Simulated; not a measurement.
# PB, PBE: a self-consistent calculation at fixed positions

Program: an electronic-structure code (development build), plane waves with its own PAW datasets. The cell matches entry 1541726 of the Crystallography Open Database, at 1.003 times its volume per atom.

## Input

Lengths are in Å, energies in eV and positions fractional. Keys for the starting density, mixing and convergence are left out.

```yaml
crystal:
  lattice:
    - [0.0, 2.277508, 2.277508]
    - [2.277508, 0.0, 2.277508]
    - [2.277508, 2.277508, 0.0]
  atoms:
    - { symbol: P, position: [0.25, 0.25, 0.25] }
    - { symbol: B, position: [0.0, 0.0, 0.0] }
kpoints:
  mp_grid: { grid: [7, 7, 7], shift: [0.0, 0.0, 0.0] }
magnetization:
  spin_polarized: false
scf:
  occupations: { method: gaussian, width: 0.0252 }
  lower_state_search: "off"
hamiltonian:
  pseudopotentials: { kind: paw }
  xc: pbe
basis:
  ecutwfc: 420
```

## Result

- Free energy: -912.4411 eV per cell, -456.2206 eV per atom (its zero depends on the PAW datasets)
- Energy extrapolated to zero smearing: -912.4411 eV per cell
- Valence electrons: 8
- k-points at the start of the run: 20
- Spin: not polarised

Electrons near each atom are the smooth valence density's integral over a sphere (radii in Å: P 1.39, B 1.15). The spheres may overlap, only waves up to 11 Å⁻¹ are summed, and the values aren't ionic charges.

| Atom | Electrons |
|---|---|
| P 1 | 5.18 |
| B 2 | 3.27 |

Long-wave Fourier components of the smooth valence density, as its integral over the cell times exp(-iG·r), in electrons:

| h k l | d, Å | Re | Im |
|---|---|---|---|
| 0 0 1 | 2.630 | 1.19 | -1.29 |
| 0 1 0 | 2.630 | 1.19 | -1.29 |
| 1 0 0 | 2.630 | 1.19 | -1.29 |
| 1 1 1 | 2.630 | 1.19 | 1.29 |
| 0 1 1 | 2.277 | 0.04 | 0.00 |
| 1 0 1 | 2.277 | 0.04 | 0.00 |
| 1 1 0 | 2.277 | 0.04 | 0.00 |
| 0 1 -1 | 1.610 | 0.02 | 0.00 |
| 1 0 -1 | 1.610 | 0.02 | 0.00 |
| 1 1 2 | 1.610 | 0.02 | 0.00 |
| 1 2 1 | 1.610 | 0.02 | 0.00 |
| 1 -1 0 | 1.610 | 0.02 | 0.00 |
| 2 1 1 | 1.610 | 0.02 | 0.00 |
| 1 1 -1 | 1.373 | -0.09 | 0.27 |

This state isn't known to be the ground state.
